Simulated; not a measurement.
# Bi10Mo2, r2SCAN: a self-consistent calculation at fixed positions

Program: an electronic-structure code (development build), plane waves with its own PAW datasets. The cell is a known structure type with other elements put in, at an estimated volume. It was generated, and needn't be a real material.

## Input

Lengths are in Å, energies in eV and positions fractional. Keys for the starting density, mixing and convergence are left out.

```yaml
crystal:
  lattice:
    - [6.209799, 0.0, 0.0]
    - [-3.104899, 5.377848, 0.0]
    - [0.0, 0.0, 11.200899]
  atoms:
    - { symbol: Bi, position: [0.333, 0.333, 0.25] }
    - { symbol: Bi, position: [0.0, 0.333, 0.75] }
    - { symbol: Bi, position: [0.667, 0.0, 0.25] }
    - { symbol: Bi, position: [0.667, 0.667, 0.75] }
    - { symbol: Bi, position: [0.0, 0.667, 0.25] }
    - { symbol: Bi, position: [0.333, 0.0, 0.75] }
    - { symbol: Bi, position: [0.0, 0.0, 0.0] }
    - { symbol: Bi, position: [0.0, 0.0, 0.5] }
    - { symbol: Mo, position: [0.3333, 0.6667, 0.5] }
    - { symbol: Mo, position: [0.6666, 0.3333, 0.0] }
    - { symbol: Bi, position: [0.3333, 0.6667, 0.0] }
    - { symbol: Bi, position: [0.6666, 0.3333, 0.5] }
kpoints:
  mp_grid: { grid: [4, 4, 2], shift: [0.0, 0.0, 0.5] }
magnetization:
  spin_polarized: false
scf:
  occupations: { method: fermi_dirac }
  lower_state_search: "off"
hamiltonian:
  pseudopotentials: { kind: paw }
  xc: r2scan
basis:
  ecutwfc: 500
```

## Result

- Free energy: -134035.9620 eV per cell, -11169.6635 eV per atom (its zero depends on the PAW datasets)
- Energy extrapolated to zero smearing: -134035.7138 eV per cell
- Valence electrons: 178
- k-points at the start of the run: 10
- Spin: not polarised

Electrons near each atom are the smooth valence density's integral over a sphere (radii in Å: Bi 1.40, Mo 1.40). The spheres may overlap, only waves up to 11 Å⁻¹ are summed, and the values aren't ionic charges.

| Atom | Electrons |
|---|---|
| Bi 1 | 12.72 |
| Bi 2 | 12.72 |
| Bi 3 | 12.72 |
| Bi 4 | 12.72 |
| Bi 5 | 12.72 |
| Bi 6 | 12.72 |
| Bi 7 | 12.73 |
| Bi 8 | 12.73 |
| Mo 9 | 12.09 |
| Mo 10 | 12.09 |
| Bi 11 | 12.71 |
| Bi 12 | 12.71 |

Long-wave Fourier components of the smooth valence density, as its integral over the cell times exp(-iG·r), in electrons:

| h k l | d, Å | Re | Im |
|---|---|---|---|
| 0 0 2 | 5.600 | -1.08 | 0.00 |
| 0 1 0 | 5.378 | 0.66 | 0.00 |
| 1 0 0 | 5.378 | 0.65 | -0.01 |
| 1 -1 0 | 5.378 | 0.65 | -0.01 |
| 0 1 1 | 4.848 | 0.00 | 0.84 |
| 0 1 -1 | 4.848 | 0.00 | 0.84 |
| 1 0 1 | 4.848 | 0.00 | -0.84 |
| 1 0 -1 | 4.848 | 0.00 | -0.84 |
| 1 -1 1 | 4.848 | 0.00 | 0.84 |
| 1 -1 -1 | 4.848 | 0.00 | 0.84 |
| 0 1 2 | 3.879 | 0.33 | 0.00 |
| 0 1 -2 | 3.879 | 0.33 | 0.00 |
| 1 0 2 | 3.879 | 0.32 | -0.01 |
| 1 0 -2 | 3.879 | 0.32 | -0.01 |

This state isn't known to be the ground state.
